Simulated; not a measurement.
# MgTl, r2SCAN: a self-consistent calculation at fixed positions

Program: an electronic-structure code (development build), plane waves with its own PAW datasets. The cell is strained, with displaced atoms. It was generated, and needn't be a real material.

## Input

Lengths are in Å, energies in eV and positions fractional. Keys for the starting density, mixing and convergence are left out.

```yaml
crystal:
  lattice:
    - [3.637973, 0.031825, 0.033327]
    - [0.031825, 3.622027, 0.01432]
    - [0.033327, 0.01432, 3.495636]
  atoms:
    - { symbol: Mg, position: [0.014806, 0.991639, 0.042473] }
    - { symbol: Tl, position: [0.427311, 0.505229, 0.520592] }
kpoints:
  mp_grid: { grid: [5, 5, 5], shift: [0.5, 0.0, 0.5] }
magnetization:
  spin_polarized: false
scf:
  occupations: { method: fermi_dirac }
  lower_state_search: "off"
hamiltonian:
  pseudopotentials: { kind: paw }
  xc: r2scan
basis:
  ecutwfc: 500
```

## Result

- Free energy: -13384.9289 eV per cell, -6692.4645 eV per atom (its zero depends on the PAW datasets)
- Energy extrapolated to zero smearing: -13384.9123 eV per cell
- Valence electrons: 23
- k-points at the start of the run: 63
- Spin: not polarised

Electrons near each atom are the smooth valence density's integral over a sphere (radii in Å: Mg 1.40, Tl 1.40). The spheres may overlap, only waves up to 11 Å⁻¹ are summed, and the values aren't ionic charges.

| Atom | Electrons |
|---|---|
| Mg 1 | 8.83 |
| Tl 2 | 11.40 |

Long-wave Fourier components of the smooth valence density, as its integral over the cell times exp(-iG·r), in electrons:

| h k l | d, Å | Re | Im |
|---|---|---|---|
| 1 0 0 | 3.637 | 0.14 | -4.40 |
| 0 1 0 | 3.622 | -0.69 | 0.68 |
| 0 0 1 | 3.495 | -0.75 | -0.95 |
| 1 1 0 | 2.589 | 11.8 | 2.09 |
| 1 -1 0 | 2.544 | 11.4 | 1.68 |
| 1 0 1 | 2.544 | 11.4 | -0.51 |
| 0 1 1 | 2.525 | 11.8 | -2.28 |
| 0 1 -1 | 2.505 | 11.6 | 2.56 |
| 1 0 -1 | 2.497 | 10.9 | 4.12 |
| 1 1 1 | 2.099 | 1.69 | -3.00 |
| 1 -1 1 | 2.064 | 1.63 | -3.77 |
| 1 1 -1 | 2.062 | 2.32 | -0.79 |
| 1 -1 -1 | 2.050 | 2.59 | -1.59 |
| 2 0 0 | 1.819 | 7.22 | 1.46 |

This state isn't known to be the ground state.
